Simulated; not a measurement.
# NaYbSe2DyTe, r2SCAN: a self-consistent calculation at fixed positions

Program: an electronic-structure code (development build), plane waves with its own PAW datasets. The cell is a stack of two films. It was generated, and needn't be a real material.

## Input

Lengths are in Å, energies in eV and positions fractional. Keys for the starting density, mixing and convergence are left out.

```yaml
crystal:
  lattice:
    - [6.007441, -0.009955, 0.030606]
    - [-0.589194, 4.227213, 0.016801]
    - [0.037781, 0.034547, 7.356501]
  atoms:
    - { symbol: Na, position: [0.576314, 0.954635, 0.072201] }
    - { symbol: Yb, position: [0.036989, 0.683721, 0.370692] }
    - { symbol: Se, position: [0.31551, 0.301853, 0.226856] }
    - { symbol: Se, position: [0.796728, 0.079944, 0.513914] }
    - { symbol: Dy, position: [0.132192, 0.246287, 0.784544] }
    - { symbol: Te, position: [0.64248, 0.743571, 0.768978] }
kpoints:
  mp_grid: { grid: [3, 4, 3], shift: [0.5, 0.5, 0.5] }
magnetization:
  spin_polarized: false
scf:
  occupations: { method: fermi_dirac }
  lower_state_search: standard
hamiltonian:
  pseudopotentials: { kind: paw }
  xc: r2scan
basis:
  ecutwfc: 500
```

## Result

- Free energy: -43863.6559 eV per cell, -7310.6093 eV per atom (its zero depends on the PAW datasets)
- Energy extrapolated to zero smearing: -43863.4258 eV per cell
- Valence electrons: 101
- k-points at the start of the run: 18
- Spin: not polarised

Electrons near each atom are the smooth valence density's integral over a sphere (radii in Å: Na 1.40, Yb 1.40, Se 1.40, Dy 1.40, Te 1.40). The spheres may overlap, only waves up to 11 Å⁻¹ are summed, and the values aren't ionic charges.

| Atom | Electrons |
|---|---|
| Na 1 | 8.53 |
| Yb 2 | 22.11 |
| Se 3 | 15.09 |
| Se 4 | 15.30 |
| Dy 5 | 17.76 |
| Te 6 | 14.23 |

Long-wave Fourier components of the smooth valence density, as its integral over the cell times exp(-iG·r), in electrons:

| h k l | d, Å | Re | Im |
|---|---|---|---|
| 0 0 1 | 7.356 | -14.8 | -1.23 |
| 1 0 0 | 5.948 | 14.9 | -2.73 |
| 1 0 1 | 4.651 | -36.4 | -12.3 |
| 1 0 -1 | 4.600 | -9.29 | -7.05 |
| 0 1 0 | 4.226 | 6.45 | -2.31 |
| 1 -1 0 | 3.698 | 13.2 | 17.4 |
| 0 1 1 | 3.679 | 4.96 | -0.19 |
| 0 0 2 | 3.678 | -20.0 | 15.6 |
| 0 1 -1 | 3.650 | -4.87 | -14.2 |
| 1 -1 -1 | 3.305 | 34.4 | -11.1 |
| 1 -1 1 | 3.302 | -14.5 | 21.1 |
| 1 1 0 | 3.238 | -27.2 | 18.2 |
| 1 0 2 | 3.144 | 8.19 | 48.2 |
| 1 0 -2 | 3.112 | -6.42 | 0.06 |

This state isn't known to be the ground state.
